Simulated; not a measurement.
# La2Ge4Si2Li, a composed functional: a self-consistent calculation at fixed positions

Program: an electronic-structure code (development build), plane waves with its own PAW datasets. The cell is strained, with displaced atoms. It was generated, and needn't be a real material.

## Input

Lengths are in Å, energies in eV and positions fractional. Keys for the starting density, mixing and convergence are left out.

```yaml
crystal:
  lattice:
    - [4.13679, 0.016496, -0.013218]
    - [2.026485, -10.746461, -0.099905]
    - [0.013932, -0.038708, -4.371392]
  atoms:
    - { symbol: La, position: [0.158013, 0.666095, 0.977173] }
    - { symbol: La, position: [0.822121, 0.32472, 0.001771] }
    - { symbol: Ge, position: [0.028552, 0.887335, 0.53126] }
    - { symbol: Ge, position: [0.949794, 0.089526, 0.466685] }
    - { symbol: Ge, position: [0.418746, 0.091583, 0.975619] }
    - { symbol: Ge, position: [0.571953, 0.891724, 0.978875] }
    - { symbol: Si, position: [0.300159, 0.426055, 0.503542] }
    - { symbol: Si, position: [0.727627, 0.584769, 0.468443] }
    - { symbol: Li, position: [0.99957, 0.995643, 0.970199] }
kpoints:
  mp_grid: { grid: [5, 2, 4], shift: [0.0, 0.5, 0.5] }
magnetization:
  spin_polarized: false
scf:
  occupations: { method: fermi_dirac, width: 0.0114 }
  lower_state_search: "off"
hamiltonian:
  pseudopotentials: { kind: paw }
  xc: { exchange: r2scan, correlation: pbe }
basis:
  ecutwfc: 500
```

## Result

- Free energy: -31222.3911 eV per cell, -3469.1546 eV per atom (its zero depends on the PAW datasets)
- Energy extrapolated to zero smearing: -31222.3903 eV per cell
- Valence electrons: 89
- k-points at the start of the run: 20
- Spin: not polarised

Electrons near each atom are the smooth valence density's integral over a sphere (radii in Å: La 1.40, Ge 1.40, Si 1.40, Li 1.40). The spheres may overlap, only waves up to 11 Å⁻¹ are summed, and the values aren't ionic charges.

| Atom | Electrons |
|---|---|
| La 1 | 8.22 |
| La 2 | 8.15 |
| Ge 3 | 13.15 |
| Ge 4 | 13.11 |
| Ge 5 | 13.21 |
| Ge 6 | 13.25 |
| Si 7 | 3.18 |
| Si 8 | 3.17 |
| Li 9 | 3.94 |

Long-wave Fourier components of the smooth valence density, as its integral over the cell times exp(-iG·r), in electrons:

| h k l | d, Å | Re | Im |
|---|---|---|---|
| 0 1 0 | 10.753 | 30.4 | 2.76 |
| 0 2 0 | 5.377 | 11.7 | 1.25 |
| 0 0 1 | 4.371 | 11.0 | 4.03 |
| 0 1 1 | 4.074 | -2.94 | 2.03 |
| 1 0 0 | 4.068 | 9.01 | 1.31 |
| 1 1 0 | 4.056 | 5.87 | 1.94 |
| 0 1 -1 | 4.024 | 3.60 | -3.15 |
| 1 -1 0 | 3.595 | -1.82 | -0.40 |
| 0 3 0 | 3.584 | -1.30 | -1.50 |
| 1 2 0 | 3.571 | -9.82 | -1.19 |
| 0 2 1 | 3.421 | -7.88 | -0.03 |
| 0 2 -1 | 3.363 | -0.70 | -0.58 |
| 1 -2 0 | 2.994 | 7.62 | -0.31 |
| 1 1 1 | 2.988 | -31.8 | -6.08 |

This state isn't known to be the ground state.
